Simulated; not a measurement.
# Na6O5Pb, a composed functional: a self-consistent calculation at fixed positions

Program: an electronic-structure code (development build), plane waves with its own PAW datasets. The cell matches entry 1528145 of the Crystallography Open Database, at 0.999 times its volume per atom.

## Input

Lengths are in Å, energies in eV and positions fractional. Keys for the starting density, mixing and convergence are left out.

```yaml
crystal:
  lattice:
    - [0.0, 0.0, 5.542583]
    - [3.85182, -3.85182, 2.771291]
    - [3.85182, 3.85182, -2.771291]
  atoms:
    - { symbol: Na, position: [0.283, 0.0, 0.586] }
    - { symbol: Na, position: [0.283, 0.414, 0.0] }
    - { symbol: Na, position: [0.697, 0.0, 0.414] }
    - { symbol: Na, position: [0.697, 0.586, 0.0] }
    - { symbol: O, position: [0.0, 0.272, 0.272] }
    - { symbol: O, position: [0.272, 0.728, 0.272] }
    - { symbol: O, position: [0.0, 0.728, 0.728] }
    - { symbol: O, position: [0.728, 0.272, 0.728] }
    - { symbol: O, position: [0.45, 0.0, 0.0] }
    - { symbol: Na, position: [0.75, 0.5, 0.5] }
    - { symbol: Na, position: [0.25, 0.5, 0.5] }
    - { symbol: Pb, position: [0.06, 0.0, 0.0] }
kpoints:
  mp_grid: { grid: [4, 4, 4], shift: [0.0, 0.0, 0.0] }
magnetization:
  spin_polarized: false
scf:
  occupations: { method: fermi_dirac }
  lower_state_search: "off"
hamiltonian:
  pseudopotentials: { kind: paw }
  xc: { exchange: b88, correlation: vwn5 }
basis:
  ecutwfc: 420
```

## Result

- Free energy: -23934.5554 eV per cell, -1994.5463 eV per atom (its zero depends on the PAW datasets)
- Energy extrapolated to zero smearing: -23934.5553 eV per cell
- Valence electrons: 98
- k-points at the start of the run: 13
- Spin: not polarised

Electrons near each atom are the smooth valence density's integral over a sphere (radii in Å: Na 1.40, O 0.95, Pb 1.40). The spheres may overlap, only waves up to 11 Å⁻¹ are summed, and the values aren't ionic charges.

| Atom | Electrons |
|---|---|
| Na 1 | 8.48 |
| Na 2 | 8.48 |
| Na 3 | 8.48 |
| Na 4 | 8.48 |
| O 5 | 5.69 |
| O 6 | 5.69 |
| O 7 | 5.69 |
| O 8 | 5.69 |
| O 9 | 5.67 |
| Na 10 | 8.63 |
| Na 11 | 8.63 |
| Pb 12 | 12.29 |

Long-wave Fourier components of the smooth valence density, as the integral over the cell of the density times exp(-iG·r), in electrons:

| h k l | d, Å | Re | Im |
|---|---|---|---|
| 0 0 1 | 5.447 | 0.03 | 0.00 |
| 0 1 0 | 5.447 | 0.03 | 0.00 |
| 1 0 0 | 4.499 | 5.56 | -5.93 |
| 1 1 0 | 4.499 | 5.56 | -5.93 |
| 1 0 -1 | 4.499 | 5.56 | -5.93 |
| 1 1 -1 | 4.499 | 5.56 | -5.93 |
| 0 1 1 | 3.852 | 4.46 | 0.00 |
| 0 1 -1 | 3.852 | 4.46 | 0.00 |
| 1 0 1 | 2.926 | -1.67 | -3.70 |
| 1 1 1 | 2.926 | -1.67 | -3.70 |
| 1 0 -2 | 2.926 | -1.67 | -3.70 |
| 1 1 -2 | 2.926 | -1.67 | -3.70 |
| 1 2 0 | 2.926 | -1.67 | -3.70 |
| 1 2 -1 | 2.926 | -1.67 | -3.70 |

This state isn't known to be the ground state.
